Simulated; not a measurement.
# Tl2O4BrGd, PBE: a self-consistent calculation at fixed positions

Program: an electronic-structure code (development build), plane waves with its own PAW datasets. The cell is a known structure type with other elements put in, then strained and with its atoms displaced. It was generated, and needn't be a real material.

## Input

Lengths are in Å, energies in eV and positions fractional. Keys for the starting density, mixing and convergence are left out.

```yaml
crystal:
  lattice:
    - [4.04788, -0.1034, 0.030694]
    - [-0.1034, 3.949423, 0.031223]
    - [0.070658, 0.071875, 9.004478]
  atoms:
    - { symbol: Tl, position: [0.493097, 0.496188, 0.749015] }
    - { symbol: Tl, position: [0.544814, 0.529832, 0.272791] }
    - { symbol: O, position: [0.54115, 0.039973, 0.873708] }
    - { symbol: O, position: [0.999929, 0.521258, 0.857873] }
    - { symbol: O, position: [0.436717, 0.03217, 0.135022] }
    - { symbol: O, position: [0.932193, 0.511029, 0.146552] }
    - { symbol: Br, position: [0.974341, 0.010731, 0.482336] }
    - { symbol: Gd, position: [0.03244, 0.016087, 0.980377] }
kpoints:
  mp_grid: { grid: [5, 5, 2], shift: [0.5, 0.0, 0.5] }
magnetization:
  spin_polarized: false
scf:
  occupations: { method: fermi_dirac }
  lower_state_search: "off"
hamiltonian:
  pseudopotentials: { kind: paw }
  xc: pbe
basis:
  ecutwfc: 420
```

## Result

- Free energy: -37265.2458 eV per cell, -4658.1557 eV per atom (its zero depends on the PAW datasets)
- Energy extrapolated to zero smearing: -37264.9061 eV per cell
- Valence electrons: 75
- k-points at the start of the run: 25
- Spin: not polarised

Electrons near each atom are the smooth valence density's integral over a sphere (radii in Å: Tl 1.40, O 0.95, Br 1.40, Gd 1.40). The spheres may overlap, only waves up to 11 Å⁻¹ are summed, and the values aren't ionic charges.

| Atom | Electrons |
|---|---|
| Tl 1 | 11.29 |
| Tl 2 | 11.33 |
| O 3 | 5.65 |
| O 4 | 5.64 |
| O 5 | 5.54 |
| O 6 | 5.62 |
| Br 7 | 5.96 |
| Gd 8 | 16.01 |

Long-wave Fourier components of the smooth valence density, as its integral over the cell times exp(-iG·r), in electrons:

| h k l | d, Å | Re | Im |
|---|---|---|---|
| 0 0 1 | 9.003 | 23.6 | 1.11 |
| 0 0 2 | 4.501 | -3.98 | 6.97 |
| 1 0 0 | 4.043 | -0.22 | 1.60 |
| 0 1 0 | 3.945 | -0.54 | -1.41 |
| 1 0 1 | 3.711 | 11.0 | -1.67 |
| 1 0 -1 | 3.667 | 6.46 | -3.40 |
| 0 1 1 | 3.635 | 11.6 | -1.40 |
| 0 1 -1 | 3.592 | 8.14 | -2.76 |
| 1 0 2 | 3.032 | 23.5 | -1.83 |
| 0 0 3 | 3.001 | -5.03 | 3.15 |
| 0 1 2 | 2.991 | 27.6 | -1.04 |
| 1 0 -2 | 2.984 | 25.5 | -4.93 |
| 0 1 -2 | 2.943 | 27.4 | -3.64 |
| 1 -1 0 | 2.900 | 9.64 | -6.05 |

This state isn't known to be the ground state.
